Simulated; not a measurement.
# CsFe3Pb, a composed functional: a self-consistent calculation at fixed positions

Program: an electronic-structure code (development build), plane waves with its own PAW datasets. The cell is a known structure type with other elements put in, at an estimated volume. It was generated, and needn't be a real material.

## Input

Lengths are in Å, energies in eV and positions fractional. Keys for the starting density, mixing and convergence are left out.

```yaml
crystal:
  lattice:
    - [4.85858862, 0.0, 0.0]
    - [0.0, 4.85858862, 0.0]
    - [0.0, 0.0, 4.85858862]
  atoms:
    - { symbol: Cs, position: [0.5, 0.5, 0.5] }
    - { symbol: Fe, position: [0.5, 0.0, 0.0] }
    - { symbol: Fe, position: [0.0, 0.5, 0.0] }
    - { symbol: Fe, position: [0.0, 0.0, 0.5] }
    - { symbol: Pb, position: [0.0, 0.0, 0.0] }
kpoints:
  mp_grid: { grid: [4, 4, 4], shift: [0.5, 0.5, 0.5] }
magnetization:
  spin_polarized: false
scf:
  occupations: { method: fermi_dirac, width: 0.0641 }
  lower_state_search: "off"
hamiltonian:
  pseudopotentials: { kind: paw }
  xc: { exchange: r2scan, correlation: pbe }
basis:
  ecutwfc: 500
```

## Result

- Free energy: -31047.2611 eV per cell, -6209.4522 eV per atom (its zero depends on the PAW datasets)
- Energy extrapolated to zero smearing: -31047.1833 eV per cell
- Valence electrons: 71
- k-points at the start of the run: 4
- Spin: not polarised

Electrons near each atom are the smooth valence density's integral over a sphere (radii in Å: Cs 1.40, Fe 1.40, Pb 1.40). The spheres may overlap, only waves up to 11 Å⁻¹ are summed, and the values aren't ionic charges.

| Atom | Electrons |
|---|---|
| Cs 1 | 6.72 |
| Fe 2 | 15.44 |
| Fe 3 | 15.44 |
| Fe 4 | 15.44 |
| Pb 5 | 12.74 |

Long-wave Fourier components of the smooth valence density, as its integral over the cell times exp(-iG·r), in electrons:

| h k l | d, Å | Re | Im |
|---|---|---|---|
| 0 0 1 | 4.859 | 19.0 | 0.00 |
| 0 1 0 | 4.859 | 19.0 | 0.00 |
| 1 0 0 | 4.859 | 19.0 | 0.00 |
| 0 1 1 | 3.436 | 0.09 | 0.00 |
| 0 1 -1 | 3.436 | 0.09 | 0.00 |
| 1 0 1 | 3.436 | 0.09 | 0.00 |
| 1 0 -1 | 3.436 | 0.09 | 0.00 |
| 1 1 0 | 3.436 | 0.09 | 0.00 |
| 1 -1 0 | 3.436 | 0.09 | 0.00 |
| 1 1 1 | 2.805 | -28.6 | 0.00 |
| 1 1 -1 | 2.805 | -28.6 | 0.00 |
| 1 -1 1 | 2.805 | -28.6 | 0.00 |
| 1 -1 -1 | 2.805 | -28.6 | 0.00 |
| 0 0 2 | 2.429 | 37.3 | 0.00 |

This state isn't known to be the ground state.
